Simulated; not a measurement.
# Ba4Cd2Sb4, r2SCAN: a self-consistent calculation at fixed positions

Program: an electronic-structure code (development build), plane waves with its own PAW datasets. The cell is a known structure type with other elements put in, then strained and with its atoms displaced. It was generated, and needn't be a real material.

## Input

Lengths are in Å, energies in eV and positions fractional. Keys for the starting density, mixing and convergence are left out.

```yaml
crystal:
  lattice:
    - [4.732982, -0.135625, -0.00023]
    - [2.623504, -8.61869, -0.032138]
    - [0.000403, -0.029632, -7.98343]
  atoms:
    - { symbol: Ba, position: [0.334556, 0.404099, 0.399808] }
    - { symbol: Ba, position: [0.695323, 0.607796, 0.883966] }
    - { symbol: Ba, position: [0.488756, 0.077895, 0.729265] }
    - { symbol: Ba, position: [0.545471, 0.937039, 0.254216] }
    - { symbol: Cd, position: [0.084058, 0.813884, 0.58016] }
    - { symbol: Cd, position: [0.950114, 0.166789, 0.065777] }
    - { symbol: Sb, position: [0.036716, 0.890735, 0.936161] }
    - { symbol: Sb, position: [0.949146, 0.122203, 0.456682] }
    - { symbol: Sb, position: [0.338025, 0.359986, 0.978666] }
    - { symbol: Sb, position: [0.720432, 0.646851, 0.47841] }
kpoints:
  mp_grid: { grid: [4, 2, 3], shift: [0.5, 0.5, 0.0] }
magnetization:
  spin_polarized: false
scf:
  occupations: { method: fermi_dirac, width: 0.0122 }
  lower_state_search: "off"
hamiltonian:
  pseudopotentials: { kind: paw }
  xc: r2scan
basis:
  ecutwfc: 500
```

## Result

- Free energy: -66398.9950 eV per cell, -6639.8995 eV per atom (its zero depends on the PAW datasets)
- Energy extrapolated to zero smearing: -66398.9950 eV per cell
- Valence electrons: 140
- k-points at the start of the run: 12
- Spin: not polarised

Electrons near each atom are the smooth valence density's integral over a sphere (radii in Å: Ba 1.40, Cd 1.40, Sb 1.40). The spheres may overlap, only waves up to 11 Å⁻¹ are summed, and the values aren't ionic charges.

| Atom | Electrons |
|---|---|
| Ba 1 | 7.42 |
| Ba 2 | 7.41 |
| Ba 3 | 7.50 |
| Ba 4 | 7.47 |
| Cd 5 | 18.84 |
| Cd 6 | 18.82 |
| Sb 7 | 13.38 |
| Sb 8 | 13.36 |
| Sb 9 | 13.28 |
| Sb 10 | 13.35 |

Long-wave Fourier components of the smooth valence density, as its integral over the cell times exp(-iG·r), in electrons:

| h k l | d, Å | Re | Im |
|---|---|---|---|
| 0 1 0 | 8.540 | 22.1 | 0.31 |
| 0 0 1 | 7.983 | -1.62 | 3.76 |
| 0 1 1 | 5.854 | -14.8 | -24.7 |
| 0 1 -1 | 5.810 | 17.6 | -25.8 |
| 1 1 0 | 4.626 | 21.2 | 3.46 |
| 1 0 0 | 4.488 | 27.6 | 1.03 |
| 0 2 0 | 4.270 | -11.6 | -3.28 |
| 1 1 1 | 4.006 | -7.94 | 4.18 |
| 1 1 -1 | 3.999 | 13.6 | -1.09 |
| 0 0 2 | 3.992 | 49.3 | 3.62 |
| 1 0 -1 | 3.916 | -6.80 | -8.67 |
| 1 0 1 | 3.909 | 5.78 | -5.44 |
| 0 2 1 | 3.777 | -3.46 | 9.52 |
| 0 2 -1 | 3.754 | 10.8 | 14.0 |

This state isn't known to be the ground state.
